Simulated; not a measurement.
# Ga4Te4, a composed functional: a self-consistent calculation at fixed positions

Program: an electronic-structure code (development build), plane waves with its own PAW datasets. The cell is a known structure type with other elements put in, at an estimated volume. It was generated, and needn't be a real material.

## Input

Lengths are in Å, energies in eV and positions fractional. Keys for the starting density, mixing and convergence are left out.

```yaml
crystal:
  lattice:
    - [0.0, 4.374934, 0.0]
    - [4.374934, 0.0, 0.0]
    - [2.187467, 2.187467, -11.636305]
  atoms:
    - { symbol: Ga, position: [0.335, 0.335, 0.33] }
    - { symbol: Ga, position: [0.085, 0.585, 0.83] }
    - { symbol: Ga, position: [0.415, 0.915, 0.17] }
    - { symbol: Ga, position: [0.665, 0.665, 0.67] }
    - { symbol: Te, position: [0.199, 0.199, 0.602] }
    - { symbol: Te, position: [0.949, 0.449, 0.102] }
    - { symbol: Te, position: [0.551, 0.051, 0.898] }
    - { symbol: Te, position: [0.801, 0.801, 0.398] }
kpoints:
  mp_grid: { grid: [4, 4, 2], shift: [0.5, 0.5, 0.5] }
magnetization:
  spin_polarized: false
scf:
  occupations: { method: fermi_dirac }
  lower_state_search: "off"
hamiltonian:
  pseudopotentials: { kind: paw }
  xc: { exchange: r2scan, correlation: pbe }
basis:
  ecutwfc: 500
```

## Result

- Free energy: -43134.5254 eV per cell, -5391.8157 eV per atom (its zero depends on the PAW datasets)
- Energy extrapolated to zero smearing: -43134.3925 eV per cell
- Valence electrons: 116
- k-points at the start of the run: 10
- Spin: not polarised

Electrons near each atom are the smooth valence density's integral over a sphere (radii in Å: Ga 1.40, Te 1.40). The spheres may overlap, only waves up to 11 Å⁻¹ are summed, and the values aren't ionic charges.

| Atom | Electrons |
|---|---|
| Ga 1 | 11.57 |
| Ga 2 | 11.57 |
| Ga 3 | 11.57 |
| Ga 4 | 11.57 |
| Te 5 | 13.99 |
| Te 6 | 13.99 |
| Te 7 | 13.99 |
| Te 8 | 13.99 |

Long-wave Fourier components of the smooth valence density, as the integral over the cell of the density times exp(-iG·r), in electrons:

| h k l | d, Å | Re | Im |
|---|---|---|---|
| 0 0 2 | 5.818 | -9.13 | 0.00 |
| 0 1 0 | 4.300 | -3.18 | 3.18 |
| 0 1 1 | 4.300 | -3.18 | -3.18 |
| 1 0 0 | 4.300 | -3.18 | -3.18 |
| 1 0 1 | 4.300 | -3.18 | 3.18 |
| 0 1 2 | 3.811 | 1.80 | -1.80 |
| 0 1 -1 | 3.811 | 1.80 | 1.80 |
| 1 0 2 | 3.811 | 1.80 | 1.80 |
| 1 0 -1 | 3.811 | 1.80 | -1.80 |
| 0 1 3 | 3.188 | 11.3 | 11.3 |
| 0 1 -2 | 3.188 | 11.3 | -11.3 |
| 1 0 3 | 3.188 | 11.3 | -11.3 |
| 1 0 -2 | 3.188 | 11.3 | 11.3 |
| 1 1 0 | 2.990 | -47.2 | 0.00 |

This state isn't known to be the ground state.
